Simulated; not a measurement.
# Y3Ga3Mg3, RPBE: a self-consistent calculation at fixed positions

Program: an electronic-structure code (development build), plane waves with its own PAW datasets. The cell is a slab in vacuum. It was generated, and needn't be a real material.

## Input

Lengths are in Å, energies in eV and positions fractional. Keys for the starting density, mixing and convergence are left out.

```yaml
crystal:
  lattice:
    - [7.184082, 0.0, 0.0]
    - [-0.008589, 4.43854, 0.0]
    - [0.0, 0.0, 22.3884654]
  atoms:
    - { symbol: "Y", position: [0.56941, 0.467069, 0.44629149] }
    - { symbol: "Y", position: [0.076659, 0.526525, 0.40915963] }
    - { symbol: "Y", position: [0.922169, 0.505731, 0.57478811] }
    - { symbol: Ga, position: [0.372857, 0.997486, 0.37965979] }
    - { symbol: Ga, position: [0.894354, 0.02838, 0.4823511] }
    - { symbol: Ga, position: [0.396565, 0.531638, 0.57275148] }
    - { symbol: Mg, position: [0.266124, 0.993362, 0.62034021] }
    - { symbol: Mg, position: [0.23534, 0.997757, 0.49836446] }
    - { symbol: Mg, position: [0.631431, 0.018684, 0.56495214] }
kpoints:
  mp_grid: { grid: [3, 4, 1], shift: [0.0, 0.0, 0.0] }
magnetization:
  spin_polarized: false
scf:
  occupations: { method: methfessel_paxton, width: 0.0392 }
  lower_state_search: "off"
hamiltonian:
  pseudopotentials: { kind: paw }
  xc: rpbe
efield:
  axis: 3
  dipole_correction: true
basis:
  ecutwfc: 420
```

## Result

- Free energy: -28710.9617 eV per cell, -3190.1069 eV per atom (its zero depends on the PAW datasets)
- Energy extrapolated to zero smearing: -28710.9611 eV per cell
- Valence electrons: 102
- k-points at the start of the run: 7
- Spin: not polarised

Electrons near each atom are the smooth valence density's integral over a sphere (radii in Å: Y 1.40, Ga 1.40, Mg 1.40). The spheres may overlap, only waves up to 11 Å⁻¹ are summed, and the values aren't ionic charges.

| Atom | Electrons |
|---|---|
| Y 1 | 8.78 |
| Y 2 | 8.81 |
| Y 3 | 8.78 |
| Ga 4 | 11.86 |
| Ga 5 | 12.13 |
| Ga 6 | 12.04 |
| Mg 7 | 8.95 |
| Mg 8 | 9.10 |
| Mg 9 | 9.05 |

Long-wave Fourier components of the smooth valence density, as its integral over the cell times exp(-iG·r), in electrons:

| h k l | d, Å | Re | Im |
|---|---|---|---|
| 0 0 1 | 22.389 | -88.9 | 1.51 |
| 0 0 2 | 11.194 | 56.0 | -3.66 |
| 0 0 3 | 7.463 | -18.0 | 6.15 |
| 1 0 0 | 7.184 | -6.95 | -16.1 |
| 1 0 1 | 6.840 | 3.13 | 10.6 |
| 1 0 -1 | 6.840 | 6.07 | 11.5 |
| 1 0 2 | 6.046 | 3.30 | 3.27 |
| 1 0 -2 | 6.046 | -0.85 | -1.43 |
| 0 0 4 | 5.597 | -10.4 | -7.67 |
| 1 0 3 | 5.176 | -9.06 | -18.2 |
| 1 0 -3 | 5.176 | -6.10 | -6.82 |
| 0 0 5 | 4.478 | 21.9 | 6.68 |
| 0 1 0 | 4.439 | 13.8 | -0.18 |
| 1 0 4 | 4.415 | 11.7 | 26.0 |

This state isn't known to be the ground state.
